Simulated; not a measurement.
# Ba2O6MnMo, a composed functional +U: a self-consistent calculation at fixed positions

Program: an electronic-structure code (development build), plane waves with its own PAW datasets. The cell is a known structure type with other elements put in, at an estimated volume. It was generated, and needn't be a real material.

## Input

Lengths are in Å, energies in eV and positions fractional. Keys for the starting density, mixing and convergence are left out.

```yaml
crystal:
  lattice:
    - [0.0, 4.10443312, 4.10443312]
    - [4.10443312, 0.0, 4.10443312]
    - [4.10443312, 4.10443312, 0.0]
  atoms:
    - { symbol: Ba, position: [0.25, 0.25, 0.25] }
    - { symbol: Ba, position: [0.75, 0.75, 0.75] }
    - { symbol: O, position: [0.75, 0.25, 0.25] }
    - { symbol: O, position: [0.25, 0.75, 0.25] }
    - { symbol: O, position: [0.25, 0.75, 0.75] }
    - { symbol: O, position: [0.75, 0.25, 0.75] }
    - { symbol: O, position: [0.25, 0.25, 0.75] }
    - { symbol: O, position: [0.75, 0.75, 0.25] }
    - { symbol: Mn, position: [0.0, 0.0, 0.0] }
    - { symbol: Mo, position: [0.5, 0.5, 0.5] }
kpoints:
  mp_grid: { grid: [4, 4, 4], shift: [0.0, 0.0, 0.0] }
magnetization:
  spin_polarized: false
scf:
  occupations: { method: cold, width: 0.0641 }
  lower_state_search: "off"
hamiltonian:
  pseudopotentials: { kind: paw }
  xc:
    exchange: { pbe: { weight: 1.0, kappa: 1.023, mu: 0.2318 } }
    correlation: lda
  hubbard:
    projectors: all-electron-ortho-atomic
    sites:
      - { species: Mn, l: d, u_eff: 1.09 }
      - { species: O, l: p, u_eff: 2.41 }
basis:
  ecutwfc: 420
```

## Result

- Free energy: -24469.8505 eV per cell, -2446.9850 eV per atom (its zero depends on the PAW datasets)
- Energy extrapolated to zero smearing: -24469.8476 eV per cell
- Valence electrons: 85
- k-points at the start of the run: 8
- Spin: not polarised

Electrons near each atom are the smooth valence density's integral over a sphere (radii in Å: Ba 1.40, O 0.95, Mn 1.40, Mo 1.40). The spheres may overlap, only waves up to 11 Å⁻¹ are summed, and the values aren't ionic charges.

| Atom | Electrons |
|---|---|
| Ba 1 | 7.40 |
| Ba 2 | 7.40 |
| O 3 | 5.72 |
| O 4 | 5.72 |
| O 5 | 5.72 |
| O 6 | 5.72 |
| O 7 | 5.72 |
| O 8 | 5.72 |
| Mn 9 | 14.69 |
| Mo 10 | 12.75 |

Eigenvalues of the Hubbard occupation matrices (for one spin):

- O 3 2p: 0.80 0.88 0.88
- O 4 2p: 0.80 0.88 0.88
- O 5 2p: 0.80 0.88 0.88
- O 6 2p: 0.80 0.88 0.88
- O 7 2p: 0.80 0.88 0.88
- O 8 2p: 0.80 0.88 0.88
- Mn 9 3d: 0.22 0.22 0.75 0.75 0.75

Long-wave Fourier components of the smooth valence density, as its integral over the cell times exp(-iG·r), in electrons:

| h k l | d, Å | Re | Im |
|---|---|---|---|
| 0 0 1 | 4.739 | 2.11 | 0.00 |
| 0 1 0 | 4.739 | 2.11 | 0.00 |
| 1 0 0 | 4.739 | 2.11 | 0.00 |
| 1 1 1 | 4.739 | 2.11 | 0.00 |
| 0 1 1 | 4.104 | 21.3 | 0.00 |
| 1 0 1 | 4.104 | 21.3 | 0.00 |
| 1 1 0 | 4.104 | 21.3 | 0.00 |
| 0 1 -1 | 2.902 | 14.9 | 0.00 |
| 1 0 -1 | 2.902 | 14.9 | 0.00 |
| 1 1 2 | 2.902 | 14.9 | 0.00 |
| 1 2 1 | 2.902 | 14.9 | 0.00 |
| 1 -1 0 | 2.902 | 14.9 | 0.00 |
| 2 1 1 | 2.902 | 14.9 | 0.00 |
| 1 1 -1 | 2.475 | 3.04 | 0.00 |

This state isn't known to be the ground state.
